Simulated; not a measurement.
# PbSe2Ta, PBE: a self-consistent calculation at fixed positions

Program: an electronic-structure code (development build), plane waves with its own PAW datasets. The cell is a crystal's, with a point defect. It was generated, and needn't be a real material.

## Input

Lengths are in Å, energies in eV and positions fractional. Keys for the starting density, mixing and convergence are left out.

```yaml
crystal:
  lattice:
    - [3.45345, -0.012523, 0.006379]
    - [-1.73757, 2.97394, -0.02243]
    - [0.017339, -0.060384, 9.384834]
  atoms:
    - { symbol: Pb, position: [0.244031, 0.691167, 0.508773] }
    - { symbol: Se, position: [0.977424, 0.937211, 0.294621] }
    - { symbol: Se, position: [0.999563, 0.03905, 0.687202] }
    - { symbol: Ta, position: [0.061035, 0.049385, 0.049825] }
kpoints:
  mp_grid: { grid: [6, 6, 2], shift: [0.5, 0.0, 0.0] }
magnetization:
  spin_polarized: false
scf:
  occupations: { method: fermi_dirac }
hamiltonian:
  pseudopotentials: { kind: paw }
  xc: pbe
basis:
  ecutwfc: 420
```

## Result

- Free energy: -32773.0971 eV per cell, -8193.2743 eV per atom (its zero depends on the PAW datasets)
- Energy extrapolated to zero smearing: -32773.0488 eV per cell
- Valence electrons: 59
- k-points at the start of the run: 36
- Spin: not polarised

Electrons near each atom are the smooth valence density's integral over a sphere (radii in Å: Pb 1.40, Se 1.40, Ta 1.40). The spheres may overlap, only waves up to 11 Å⁻¹ are summed, and the values aren't ionic charges.

| Atom | Electrons |
|---|---|
| Pb 1 | 12.36 |
| Se 2 | 15.30 |
| Se 3 | 15.19 |
| Ta 4 | 10.87 |

Long-wave Fourier components of the smooth valence density, as the integral over the cell of the density times exp(-iG·r), in electrons:

| h k l | d, Å | Re | Im |
|---|---|---|---|
| 0 0 1 | 9.384 | -11.6 | -3.55 |
| 0 0 2 | 4.692 | -2.89 | -9.20 |
| 0 0 3 | 3.128 | 15.0 | -1.01 |
| 1 -1 0 | 2.994 | 20.4 | 1.97 |
| 1 0 0 | 2.975 | 27.7 | -8.22 |
| 0 1 0 | 2.967 | 23.8 | 6.54 |
| 1 -1 1 | 2.861 | 0.42 | -5.74 |
| 1 -1 -1 | 2.845 | 10.7 | -0.38 |
| 0 1 -1 | 2.840 | -3.97 | -6.51 |
| 1 0 -1 | 2.839 | -3.00 | 6.63 |
| 1 0 1 | 2.834 | -0.88 | 2.44 |
| 0 1 1 | 2.819 | 6.57 | -10.2 |
| 1 -1 2 | 2.535 | -13.2 | -2.06 |
| 0 1 -2 | 2.523 | -8.42 | 7.61 |

This state isn't known to be the ground state.
